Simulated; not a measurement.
# CaAu2Ge2, r2SCAN: a self-consistent calculation at fixed positions

Program: an electronic-structure code (development build), plane waves with its own PAW datasets. The cell matches entry 7209401 of the Crystallography Open Database, at 1.004 times its volume per atom.

## Input

Lengths are in Å, energies in eV and positions fractional. Keys for the starting density, mixing and convergence are left out.

```yaml
crystal:
  lattice:
    - [0.0, 4.436692, 0.0]
    - [4.436692, 0.0, 0.0]
    - [2.218346, 2.218346, -5.122727]
  atoms:
    - { symbol: Ca, position: [0.0, 0.0, 0.0] }
    - { symbol: Au, position: [0.75, 0.25, 0.5] }
    - { symbol: Au, position: [0.25, 0.75, 0.5] }
    - { symbol: Ge, position: [0.379, 0.379, 0.242] }
    - { symbol: Ge, position: [0.621, 0.621, 0.758] }
kpoints:
  mp_grid: { grid: [5, 5, 4], shift: [0.0, 0.0, 0.5] }
magnetization:
  spin_polarized: false
scf:
  occupations: { method: fermi_dirac }
  lower_state_search: "off"
hamiltonian:
  pseudopotentials: { kind: paw }
  xc: r2scan
basis:
  ecutwfc: 500
```

## Result

- Free energy: -36756.7528 eV per cell, -7351.3506 eV per atom (its zero depends on the PAW datasets)
- Energy extrapolated to zero smearing: -36756.7223 eV per cell
- Valence electrons: 76
- k-points at the start of the run: 30
- Spin: not polarised

Electrons near each atom are the smooth valence density's integral over a sphere (radii in Å: Ca 1.40, Au 1.40, Ge 1.40). The spheres may overlap, only waves up to 11 Å⁻¹ are summed, and the values aren't ionic charges.

| Atom | Electrons |
|---|---|
| Ca 1 | 8.33 |
| Au 2 | 18.01 |
| Au 3 | 18.01 |
| Ge 4 | 13.13 |
| Ge 5 | 13.13 |

Long-wave Fourier components of the smooth valence density, as its integral over the cell times exp(-iG·r), in electrons:

| h k l | d, Å | Re | Im |
|---|---|---|---|
| 0 0 1 | 5.123 | -22.9 | 0.00 |
| 0 1 0 | 4.071 | -9.34 | 0.00 |
| 0 1 1 | 4.071 | -9.35 | 0.00 |
| 1 0 0 | 4.071 | -9.34 | 0.00 |
| 1 0 1 | 4.071 | -9.35 | 0.00 |
| 1 1 1 | 3.137 | 1.15 | 0.00 |
| 1 -1 0 | 3.137 | 1.16 | 0.00 |
| 0 1 2 | 2.706 | 16.9 | 0.00 |
| 0 1 -1 | 2.706 | 16.9 | 0.00 |
| 1 0 2 | 2.706 | 16.9 | 0.00 |
| 1 0 -1 | 2.706 | 16.9 | 0.00 |
| 1 1 0 | 2.675 | 26.9 | 0.00 |
| 1 1 2 | 2.675 | 26.9 | 0.00 |
| 1 -1 1 | 2.675 | 26.9 | 0.00 |

This state isn't known to be the ground state.
